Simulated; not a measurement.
# Sm2Pd4, a composed functional: a self-consistent calculation at fixed positions

Program: an electronic-structure code (development build), plane waves with its own PAW datasets. The cell is a known structure type with other elements put in, then strained and with its atoms displaced. It was generated, and needn't be a real material.

## Input

Lengths are in Å, energies in eV and positions fractional. Keys for the starting density, mixing and convergence are left out.

```yaml
crystal:
  lattice:
    - [-0.106525, 3.79939, 3.846484]
    - [3.523346, -0.046881, 3.78684]
    - [3.555561, 3.771961, -0.079096]
  atoms:
    - { symbol: Sm, position: [0.994709, 0.043322, 0.013749] }
    - { symbol: Sm, position: [0.256721, 0.266178, 0.2573] }
    - { symbol: Pd, position: [0.611259, 0.638398, 0.587451] }
    - { symbol: Pd, position: [0.094517, 0.611959, 0.625935] }
    - { symbol: Pd, position: [0.635998, 0.627896, 0.120787] }
    - { symbol: Pd, position: [0.606975, 0.103557, 0.668258] }
kpoints:
  mp_grid: { grid: [4, 4, 4], shift: [0.5, 0.0, 0.0] }
magnetization:
  spin_polarized: false
scf:
  occupations: { method: fermi_dirac, width: 0.0136 }
  lower_state_search: "off"
hamiltonian:
  pseudopotentials: { kind: paw }
  xc:
    exchange: { pbe: { weight: 1.0, kappa: 0.991, mu: 0.2571 } }
    correlation: pbe
basis:
  ecutwfc: 420
```

## Result

- Free energy: -44594.6688 eV per cell, -7432.4448 eV per atom (its zero depends on the PAW datasets)
- Energy extrapolated to zero smearing: -44594.6611 eV per cell
- Valence electrons: 104
- k-points at the start of the run: 32
- Spin: not polarised

Electrons near each atom are the smooth valence density's integral over a sphere (radii in Å: Sm 1.40, Pd 1.40). The spheres may overlap, only waves up to 11 Å⁻¹ are summed, and the values aren't ionic charges.

| Atom | Electrons |
|---|---|
| Sm 1 | 13.88 |
| Sm 2 | 13.89 |
| Pd 3 | 17.60 |
| Pd 4 | 17.57 |
| Pd 5 | 17.65 |
| Pd 6 | 17.57 |

Long-wave Fourier components of the smooth valence density, as its integral over the cell times exp(-iG·r), in electrons:

| h k l | d, Å | Re | Im |
|---|---|---|---|
| 1 0 0 | 4.404 | -8.97 | 10.1 |
| 0 0 1 | 4.358 | -8.23 | 8.04 |
| 0 1 0 | 4.308 | -9.02 | 7.52 |
| 1 1 1 | 4.236 | -7.86 | -12.1 |
| 1 1 0 | 3.854 | -8.46 | -1.89 |
| 1 0 1 | 3.808 | 0.26 | 0.97 |
| 0 1 1 | 3.590 | 4.18 | -2.03 |
| 0 1 -1 | 2.717 | 15.7 | -8.09 |
| 2 1 1 | 2.701 | 16.5 | -12.6 |
| 1 0 -1 | 2.677 | 14.6 | 2.29 |
| 1 -1 0 | 2.639 | 14.6 | 3.05 |
| 1 1 2 | 2.587 | 14.2 | -9.32 |
| 1 2 1 | 2.579 | 12.6 | -6.22 |
| 2 1 0 | 2.332 | 19.8 | 17.7 |

This state isn't known to be the ground state.
